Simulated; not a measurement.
# Pb6Cu2, LDA +U: a self-consistent calculation at fixed positions

Program: an electronic-structure code (development build), plane waves with its own PAW datasets. The cell is disordered. It was generated, and needn't be a real material.

## Input

Lengths are in Å, energies in eV and positions fractional. Keys for the starting density, mixing and convergence are left out.

```yaml
crystal:
  lattice:
    - [6.213533, -0.496084, -0.907828]
    - [1.136062, 6.51232, 0.500563]
    - [0.127351, -0.70653, 6.609481]
  atoms:
    - { symbol: Pb, position: [0.612243, 0.797184, 0.978937] }
    - { symbol: Pb, position: [0.065825, 0.91259, 0.562154] }
    - { symbol: Cu, position: [0.199586, 0.419238, 0.709589] }
    - { symbol: Cu, position: [0.118748, 0.850947, 0.070403] }
    - { symbol: Pb, position: [0.421887, 0.174021, 0.310249] }
    - { symbol: Pb, position: [0.950041, 0.450447, 0.253365] }
    - { symbol: Pb, position: [0.521425, 0.652432, 0.463259] }
    - { symbol: Pb, position: [0.755077, 0.239539, 0.814151] }
kpoints:
  mp_grid: { grid: [3, 3, 3], shift: [0.0, 0.0, 0.5] }
magnetization:
  spin_polarized: false
scf:
  occupations: { method: fermi_dirac, width: 0.0202 }
  lower_state_search: "off"
hamiltonian:
  pseudopotentials: { kind: paw }
  xc: lda
  hubbard: { projectors: atomic, sites: [{ species: Cu, l: d, u_eff: 5.37 }] }
basis:
  ecutwfc: 420
```

## Result

- Free energy: -82719.9022 eV per cell, -10339.9878 eV per atom (its zero depends on the PAW datasets)
- Energy extrapolated to zero smearing: -82719.8984 eV per cell
- Valence electrons: 122
- k-points at the start of the run: 14
- Spin: not polarised

Electrons near each atom are the smooth valence density's integral over a sphere (radii in Å: Pb 1.40, Cu 1.40). The spheres may overlap, only waves up to 11 Å⁻¹ are summed, and the values aren't ionic charges.

| Atom | Electrons |
|---|---|
| Pb 1 | 11.91 |
| Pb 2 | 11.87 |
| Cu 3 | 18.02 |
| Cu 4 | 18.07 |
| Pb 5 | 11.90 |
| Pb 6 | 11.91 |
| Pb 7 | 11.93 |
| Pb 8 | 11.90 |

Eigenvalues of the Hubbard occupation matrices (for one spin):

- Cu 3 3d: 0.99 1.00 1.00 1.00 1.00
- Cu 4 3d: 0.99 0.99 1.00 1.00 1.00

Long-wave Fourier components of the smooth valence density, as its integral over the cell times exp(-iG·r), in electrons:

| h k l | d, Å | Re | Im |
|---|---|---|---|
| 0 1 0 | 6.607 | -3.32 | 6.96 |
| 0 0 1 | 6.603 | 0.81 | 0.95 |
| 1 0 0 | 6.237 | 9.88 | -14.6 |
| 1 0 -1 | 4.817 | 5.97 | 5.21 |
| 1 1 0 | 4.724 | 3.90 | 1.28 |
| 0 1 -1 | 4.710 | 2.01 | 17.6 |
| 0 1 1 | 4.631 | 22.2 | 3.03 |
| 1 -1 0 | 4.368 | -2.09 | -0.94 |
| 1 0 1 | 4.295 | 7.48 | 11.7 |
| 1 1 -1 | 4.035 | 15.2 | -6.75 |
| 1 -1 -1 | 3.764 | 14.9 | -11.2 |
| 1 1 1 | 3.674 | -7.89 | 6.04 |
| 1 -1 1 | 3.533 | -39.6 | -0.89 |
| 0 2 0 | 3.304 | -8.49 | 28.6 |

This state isn't known to be the ground state.
